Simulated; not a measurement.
# Ba4As2, a composed functional: a self-consistent calculation at fixed positions

Program: an electronic-structure code (development build), plane waves with its own PAW datasets. The cell is disordered. It was generated, and needn't be a real material.

## Input

Lengths are in Å, energies in eV and positions fractional. Keys for the starting density, mixing and convergence are left out.

```yaml
crystal:
  lattice:
    - [6.479969, 1.122199, 0.348399]
    - [0.611622, 6.864433, -0.91263]
    - [-0.022732, 0.212347, 5.831216]
  atoms:
    - { symbol: Ba, position: [0.622812, 0.930914, 0.71178] }
    - { symbol: Ba, position: [0.084797, 0.513925, 0.827785] }
    - { symbol: Ba, position: [0.422391, 0.276171, 0.272026] }
    - { symbol: Ba, position: [0.161385, 0.849339, 0.363155] }
    - { symbol: As, position: [0.616558, 0.622716, 0.091619] }
    - { symbol: As, position: [0.88514, 0.311735, 0.401394] }
kpoints:
  mp_grid: { grid: [3, 3, 3], shift: [0.0, 0.5, 0.0] }
magnetization:
  spin_polarized: false
scf:
  occupations: { method: fermi_dirac }
  lower_state_search: "off"
hamiltonian:
  pseudopotentials: { kind: paw }
  xc: { exchange: r2scan, correlation: pbesol }
basis:
  ecutwfc: 500
```

## Result

- Free energy: -33641.0168 eV per cell, -5606.8361 eV per atom (its zero depends on the PAW datasets)
- Energy extrapolated to zero smearing: -33640.9388 eV per cell
- Valence electrons: 70
- k-points at the start of the run: 14
- Spin: not polarised

Electrons near each atom are the smooth valence density's integral over a sphere (radii in Å: Ba 1.40, As 1.40). The spheres may overlap, only waves up to 11 Å⁻¹ are summed, and the values aren't ionic charges.

| Atom | Electrons |
|---|---|
| Ba 1 | 7.37 |
| Ba 2 | 7.40 |
| Ba 3 | 7.41 |
| Ba 4 | 7.40 |
| As 5 | 13.96 |
| As 6 | 13.93 |

Long-wave Fourier components of the smooth valence density, as its integral over the cell times exp(-iG·r), in electrons:

| h k l | d, Å | Re | Im |
|---|---|---|---|
| 0 1 0 | 6.692 | -12.6 | -0.72 |
| 1 0 0 | 6.359 | -1.42 | 9.81 |
| 0 0 1 | 5.789 | -3.56 | -14.3 |
| 1 1 0 | 5.338 | -2.00 | -14.0 |
| 0 1 -1 | 4.645 | -2.94 | 8.36 |
| 1 0 1 | 4.466 | -11.8 | 4.23 |
| 0 1 1 | 4.152 | -15.5 | 19.9 |
| 1 0 -1 | 4.116 | -15.1 | -1.23 |
| 1 -1 0 | 4.116 | -3.98 | 3.94 |
| 1 1 -1 | 3.967 | 6.36 | 13.1 |
| 1 1 1 | 3.883 | -18.7 | -13.4 |
| 1 -1 1 | 3.567 | 7.98 | -7.20 |
| 0 2 0 | 3.346 | -6.19 | 4.24 |
| 1 2 0 | 3.331 | 1.81 | 9.49 |

This state isn't known to be the ground state.
